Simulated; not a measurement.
# Ca2C2Ni4Ta2S4Sn2, r2SCAN +U: a self-consistent calculation at fixed positions

Program: an electronic-structure code (development build), plane waves with its own PAW datasets. The cell is a stack of two films. It was generated, and needn't be a real material.

## Input

Lengths are in Å, energies in eV and positions fractional. Keys for the starting density, mixing and convergence are left out.

```yaml
crystal:
  lattice:
    - [3.619619, 0.008667, -0.013628]
    - [1.817313, 3.131959, -0.016756]
    - [-0.101611, -0.085597, 27.313061]
  atoms:
    - { symbol: Ca, position: [0.499833, 0.359918, 0.040314] }
    - { symbol: Ca, position: [0.838839, 0.67063, 0.244009] }
    - { symbol: C, position: [0.03582, 0.088123, 0.355396] }
    - { symbol: C, position: [0.115915, 0.049276, 0.139973] }
    - { symbol: Ni, position: [0.444131, 0.367361, 0.336032] }
    - { symbol: Ni, position: [0.812367, 0.715205, 0.126761] }
    - { symbol: Ni, position: [0.500256, 0.359613, 0.169744] }
    - { symbol: Ni, position: [0.895995, 0.693774, 0.364671] }
    - { symbol: Ta, position: [0.210183, 0.565018, 0.603581] }
    - { symbol: Ta, position: [0.515227, 0.964148, 0.887536] }
    - { symbol: S, position: [0.842609, 0.227169, 0.551128] }
    - { symbol: S, position: [0.828854, 0.301066, 0.834562] }
    - { symbol: S, position: [0.905162, 0.270505, 0.660058] }
    - { symbol: S, position: [0.863806, 0.275965, 0.937271] }
    - { symbol: Sn, position: [0.793333, 0.298032, 0.467512] }
    - { symbol: Sn, position: [0.853421, 0.219667, 0.742014] }
kpoints:
  mp_grid: { grid: [6, 6, 1], shift: [0.0, 0.0, 0.5] }
magnetization:
  spin_polarized: false
scf:
  occupations: { method: fermi_dirac }
  lower_state_search: "off"
hamiltonian:
  pseudopotentials: { kind: paw }
  xc: r2scan
  hubbard:
    projectors: all-electron-ortho-atomic
    sites: [{ species: Ni, l: d, u_eff: 5.68 }]
basis:
  ecutwfc: 500
```

## Result

- Free energy: -63105.2488 eV per cell, -3944.0781 eV per atom (its zero depends on the PAW datasets)
- Energy extrapolated to zero smearing: -63105.1539 eV per cell
- Valence electrons: 178
- k-points at the start of the run: 20
- Spin: not polarised

Electrons near each atom are the smooth valence density's integral over a sphere (radii in Å: Ca 1.40, C 1.06, Ni 1.38, Ta 1.40, S 1.32, Sn 1.40). The spheres may overlap, only waves up to 11 Å⁻¹ are summed, and the values aren't ionic charges.

| Atom | Electrons |
|---|---|
| Ca 1 | 8.37 |
| Ca 2 | 8.41 |
| C 3 | 3.72 |
| C 4 | 3.44 |
| Ni 5 | 18.54 |
| Ni 6 | 17.98 |
| Ni 7 | 17.86 |
| Ni 8 | 18.82 |
| Ta 9 | 11.10 |
| Ta 10 | 11.18 |
| S 11 | 5.67 |
| S 12 | 5.54 |
| S 13 | 5.62 |
| S 14 | 5.55 |
| Sn 15 | 12.17 |
| Sn 16 | 12.28 |

Eigenvalues of the Hubbard occupation matrices (for one spin):

- Ni 5 3d: 0.85 0.86 0.90 0.93 0.97
- Ni 6 3d: 0.85 0.85 0.91 0.94 0.95
- Ni 7 3d: 0.87 0.89 0.91 0.94 0.94
- Ni 8 3d: 0.79 0.86 0.92 0.94 0.96

Long-wave Fourier components of the smooth valence density, as its integral over the cell times exp(-iG·r), in electrons:

| h k l | d, Å | Re | Im |
|---|---|---|---|
| 0 0 1 | 27.312 | -4.88 | -34.4 |
| 0 0 2 | 13.656 | -15.7 | -0.13 |
| 0 0 3 | 9.104 | -4.15 | -10.9 |
| 0 0 4 | 6.828 | -47.9 | 0.29 |
| 0 0 5 | 5.462 | -6.86 | 43.1 |
| 0 0 6 | 4.552 | 21.7 | -5.91 |
| 0 0 7 | 3.902 | -5.95 | -37.0 |
| 0 0 8 | 3.414 | 27.9 | 17.6 |
| 1 1 0 | 3.139 | 5.78 | 24.5 |
| 0 1 0 | 3.128 | -30.1 | -18.7 |
| 1 0 0 | 3.126 | -0.11 | 36.8 |
| 1 1 -1 | 3.122 | -41.8 | -18.1 |
| 1 1 1 | 3.115 | 19.9 | 12.8 |
| 0 1 -1 | 3.110 | -4.67 | -18.8 |

This state isn't known to be the ground state.
